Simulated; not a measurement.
# RbNbO3, r2SCAN: a self-consistent calculation at fixed positions

Program: an electronic-structure code (development build), plane waves with its own PAW datasets. The cell matches entry 1568981 of the Crystallography Open Database, at 0.979 times its volume per atom.

## Input

Lengths are in Å, energies in eV and positions fractional. Keys for the starting density, mixing and convergence are left out.

```yaml
crystal:
  lattice:
    - [-3.96315603, 0.0, 0.0]
    - [0.0, -2.8904632, 2.91113525]
    - [0.0, 2.8904632, 2.91113525]
  atoms:
    - { symbol: Rb, position: [0.0, 0.0, 0.0] }
    - { symbol: Nb, position: [0.5, 0.5206, 0.5206] }
    - { symbol: O, position: [0.0, 0.4644, 0.4644] }
    - { symbol: O, position: [0.5, 0.9632, 0.4906] }
    - { symbol: O, position: [0.5, 0.4906, 0.9632] }
kpoints:
  mp_grid: { grid: [5, 5, 5], shift: [0.0, 0.0, 0.0] }
magnetization:
  spin_polarized: false
scf:
  occupations: { method: fermi_dirac, width: 0.028 }
  lower_state_search: "off"
hamiltonian:
  pseudopotentials: { kind: paw }
  xc: r2scan
basis:
  ecutwfc: 500
```

## Result

- Free energy: -9553.0077 eV per cell, -1910.6015 eV per atom (its zero depends on the PAW datasets)
- Energy extrapolated to zero smearing: -9553.0077 eV per cell
- Valence electrons: 40
- k-points at the start of the run: 27
- Spin: not polarised

Electrons near each atom are the smooth valence density's integral over a sphere (radii in Å: Rb 1.40, Nb 1.40, O 0.95). The spheres may overlap, only waves up to 11 Å⁻¹ are summed, and the values aren't ionic charges.

| Atom | Electrons |
|---|---|
| Rb 1 | 7.58 |
| Nb 2 | 12.17 |
| O 3 | 5.78 |
| O 4 | 5.81 |
| O 5 | 5.81 |

Long-wave Fourier components of the smooth valence density, as its integral over the cell times exp(-iG·r), in electrons:

| h k l | d, Å | Re | Im |
|---|---|---|---|
| 0 0 1 | 4.102 | -8.01 | 0.88 |
| 0 1 0 | 4.102 | -8.01 | 0.88 |
| 1 0 0 | 3.963 | -7.91 | 0.00 |
| 0 1 1 | 2.911 | 5.70 | -2.35 |
| 0 1 -1 | 2.890 | 6.02 | 0.00 |
| 1 0 1 | 2.850 | 5.90 | -2.58 |
| 1 0 -1 | 2.850 | 5.90 | 2.58 |
| 1 1 0 | 2.850 | 5.90 | -2.58 |
| 1 -1 0 | 2.850 | 5.90 | 2.58 |
| 1 1 1 | 2.346 | 8.49 | 5.06 |
| 1 -1 -1 | 2.346 | 8.49 | -5.06 |
| 1 1 -1 | 2.335 | 8.85 | 0.00 |
| 1 -1 1 | 2.335 | 8.85 | 0.00 |
| 0 0 2 | 2.051 | 14.6 | 2.22 |

This state isn't known to be the ground state.
